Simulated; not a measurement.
# Zn2Ni2, PBE: a self-consistent calculation at fixed positions

Program: an electronic-structure code (development build), plane waves with its own PAW datasets. The cell is a known structure type with other elements put in, at an estimated volume, with no exact symmetry. It was generated, and needn't be a real material.

## Input

Lengths are in Å, energies in eV and positions fractional. Keys for the starting density, mixing and convergence are left out.

```yaml
crystal:
  lattice:
    - [2.656519, -0.003556, -0.017607]
    - [-0.007112, 5.502852, 0.003644]
    - [-0.022851, 0.002365, 3.514768]
  atoms:
    - { symbol: Zn, position: [0.0861, 0.4686225, 0.016824] }
    - { symbol: Ni, position: [0.473277, 0.2481895, 0.612485], spin: 1.59, spin_axis: [0.0, 0.0, 1.0] }
    - { symbol: Zn, position: [0.0861, 0.9686225, 0.016824] }
    - { symbol: Ni, position: [0.473277, 0.7481895, 0.612485], spin: 1.59, spin_axis: [0.9973, 0.0, -0.07343] }
kpoints:
  mp_grid: { grid: [7, 3, 5], shift: [0.0, 0.0, 0.5] }
magnetization:
  noncollinear: true
  spin_orbit: false
scf:
  occupations: { method: gaussian, width: 0.0578 }
hamiltonian:
  pseudopotentials: { kind: paw }
  xc: pbe
basis:
  ecutwfc: 420
```

## Result

The moments were held by a constraint that the input above leaves out: spin_locking {"lock_directions": true}.

- Free energy: -18317.2097 eV per cell, -4579.3024 eV per atom (its zero depends on the PAW datasets)
- Energy extrapolated to zero smearing: -18317.2082 eV per cell
- Valence electrons: 60
- k-points at the start of the run: 53
- Spin: spinor wavefunctions, with every site's spin moment under 0.01 μB

Electrons near each atom are the smooth valence density's integral over a sphere (radii in Å: Zn 1.40, Ni 1.38). The spheres may overlap, only waves up to 11 Å⁻¹ are summed, and the values aren't ionic charges.

| Atom | Electrons |
|---|---|
| Zn 1 | 11.71 |
| Ni 2 | 17.80 |
| Zn 3 | 11.71 |
| Ni 4 | 17.80 |

Long-wave Fourier components of the smooth valence density, as its integral over the cell times exp(-iG·r), in electrons:

| h k l | d, Å | Re | Im |
|---|---|---|---|
| 0 0 1 | 3.514 | -4.01 | 17.1 |
| 0 2 0 | 2.751 | -11.3 | 5.61 |
| 1 0 0 | 2.656 | -11.7 | -12.4 |
| 0 2 1 | 2.168 | 30.2 | -10.3 |
| 0 2 -1 | 2.165 | 28.5 | 21.4 |
| 1 0 -1 | 2.133 | 26.2 | 11.3 |
| 1 0 1 | 2.106 | 29.3 | -19.2 |
| 1 -2 0 | 1.913 | 27.2 | -6.90 |
| 1 2 0 | 1.909 | 31.9 | 2.04 |
| 0 0 2 | 1.757 | 14.0 | -20.8 |
| 1 -2 -1 | 1.688 | -4.44 | -21.6 |
| 1 2 -1 | 1.683 | -0.28 | -14.4 |
| 1 -2 1 | 1.673 | -9.59 | 0.12 |
| 1 2 1 | 1.671 | -4.98 | 6.06 |
